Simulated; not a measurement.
# Y2SiO7, a composed functional: a self-consistent calculation at fixed positions

Program: an electronic-structure code (development build), plane waves with its own PAW datasets. The cell is a crystal's, with a point defect. It was generated, and needn't be a real material.

## Input

Lengths are in Å, energies in eV and positions fractional. Keys for the starting density, mixing and convergence are left out.

```yaml
crystal:
  lattice:
    - [3.546581, 4.558262, -0.084167]
    - [3.475357, -4.503659, 0.061583]
    - [0.99545, 0.082747, -4.492029]
  atoms:
    - { symbol: "Y", position: [0.319597, 0.690617, 0.002455] }
    - { symbol: "Y", position: [0.701273, 0.329215, 0.009055] }
    - { symbol: Si, position: [0.784221, 0.790623, 0.377819] }
    - { symbol: O, position: [0.011945, 0.012858, 0.50666] }
    - { symbol: O, position: [0.371206, 0.387383, 0.298319] }
    - { symbol: O, position: [0.620665, 0.642515, 0.704338] }
    - { symbol: O, position: [0.36672, 0.067051, 0.78108] }
    - { symbol: O, position: [0.904806, 0.590786, 0.230369] }
    - { symbol: O, position: [0.622331, 0.908745, 0.212734] }
    - { symbol: O, position: [0.089185, 0.374676, 0.784277] }
kpoints:
  mp_grid: { grid: [4, 4, 4], shift: [0.5, 0.0, 0.5] }
magnetization:
  spin_polarized: false
scf:
  occupations: { method: fermi_dirac }
  lower_state_search: "off"
hamiltonian:
  pseudopotentials: { kind: paw }
  xc:
    exchange: { pbe: { weight: 1.0, kappa: 1.007, mu: 0.1344 } }
    correlation: pbe
basis:
  ecutwfc: 420
```

## Result

- Free energy: -12139.9017 eV per cell, -1213.9902 eV per atom (its zero depends on the PAW datasets)
- Energy extrapolated to zero smearing: -12139.6594 eV per cell
- Valence electrons: 68
- k-points at the start of the run: 32
- Spin: not polarised

Electrons near each atom are the smooth valence density's integral over a sphere (radii in Å: Y 1.40, Si 1.40, O 0.95). The spheres may overlap, only waves up to 11 Å⁻¹ are summed, and the values aren't ionic charges.

| Atom | Electrons |
|---|---|
| Y 1 | 9.11 |
| Y 2 | 8.99 |
| Si 3 | 7.06 |
| O 4 | 5.40 |
| O 5 | 5.41 |
| O 6 | 5.81 |
| O 7 | 5.35 |
| O 8 | 5.85 |
| O 9 | 5.89 |
| O 10 | 5.36 |

Long-wave Fourier components of the smooth valence density, as its integral over the cell times exp(-iG·r), in electrons:

| h k l | d, Å | Re | Im |
|---|---|---|---|
| 1 0 0 | 5.485 | -6.29 | 2.15 |
| 0 1 0 | 5.442 | -7.39 | 2.99 |
| 1 -1 0 | 4.529 | 1.63 | 1.88 |
| 0 0 1 | 4.487 | 9.10 | -1.78 |
| 1 0 1 | 3.862 | -0.92 | -0.35 |
| 0 1 1 | 3.759 | -3.35 | 1.25 |
| 1 1 0 | 3.425 | -3.50 | -4.00 |
| 1 -1 1 | 3.241 | -17.2 | 0.58 |
| 0 1 -1 | 3.226 | -11.4 | -2.17 |
| 1 0 -1 | 3.182 | -13.2 | -0.38 |
| 1 -1 -1 | 3.136 | -16.2 | 0.01 |
| 1 1 1 | 3.066 | 16.0 | -0.87 |
| 2 -1 0 | 2.771 | 4.96 | -1.29 |
| 1 -2 0 | 2.755 | 6.74 | -0.48 |

This state isn't known to be the ground state.
